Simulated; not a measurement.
# Os2Cl4, r2SCAN: a self-consistent calculation at fixed positions

Program: an electronic-structure code (development build), plane waves with its own PAW datasets. The cell is a known structure type with other elements put in, at an estimated volume. It was generated, and needn't be a real material.

## Input

Lengths are in Å, energies in eV and positions fractional. Keys for the starting density, mixing and convergence are left out.

```yaml
crystal:
  lattice:
    - [6.595415, 0.0, 0.0]
    - [0.0, 5.9339807, 0.0]
    - [0.0, 0.0, 3.4665521]
  atoms:
    - { symbol: Os, position: [0.0, 0.0, 0.0] }
    - { symbol: Os, position: [0.5, 0.5, 0.5] }
    - { symbol: Cl, position: [0.359, 0.27, 0.0] }
    - { symbol: Cl, position: [0.641, 0.73, 0.0] }
    - { symbol: Cl, position: [0.859, 0.23, 0.5] }
    - { symbol: Cl, position: [0.141, 0.77, 0.5] }
kpoints:
  mp_grid: { grid: [3, 3, 5], shift: [0.5, 0.0, 0.5] }
magnetization:
  spin_polarized: false
scf:
  occupations: { method: fermi_dirac }
  lower_state_search: "off"
hamiltonian:
  pseudopotentials: { kind: paw }
  xc: r2scan
basis:
  ecutwfc: 500
```

## Result

- Free energy: -27127.7584 eV per cell, -4521.2931 eV per atom (its zero depends on the PAW datasets)
- Energy extrapolated to zero smearing: -27127.7180 eV per cell
- Valence electrons: 60
- k-points at the start of the run: 12
- Spin: not polarised

Electrons near each atom are the smooth valence density's integral over a sphere (radii in Å: Os 1.40, Cl 1.28). The spheres may overlap, only waves up to 11 Å⁻¹ are summed, and the values aren't ionic charges.

| Atom | Electrons |
|---|---|
| Os 1 | 14.66 |
| Os 2 | 14.66 |
| Cl 3 | 6.30 |
| Cl 4 | 6.30 |
| Cl 5 | 6.30 |
| Cl 6 | 6.30 |

Long-wave Fourier components of the smooth valence density, as its integral over the cell times exp(-iG·r), in electrons:

| h k l | d, Å | Re | Im |
|---|---|---|---|
| 1 1 0 | 4.411 | 25.6 | 0.00 |
| 1 -1 0 | 4.411 | 25.6 | 0.00 |
| 2 0 0 | 3.298 | 16.9 | 0.00 |
| 1 0 1 | 3.068 | 9.45 | 0.00 |
| 1 0 -1 | 3.068 | 9.45 | 0.00 |
| 0 1 1 | 2.993 | 16.4 | 0.00 |
| 0 1 -1 | 2.993 | 16.4 | 0.00 |
| 0 2 0 | 2.967 | 4.99 | 0.00 |
| 2 1 0 | 2.882 | 12.6 | 0.00 |
| 2 -1 0 | 2.882 | -12.6 | 0.00 |
| 1 1 1 | 2.726 | -9.09 | 0.00 |
| 1 1 -1 | 2.726 | -9.09 | 0.00 |
| 1 -1 1 | 2.726 | 9.09 | 0.00 |
| 1 -1 -1 | 2.726 | 9.09 | 0.00 |

This state isn't known to be the ground state.
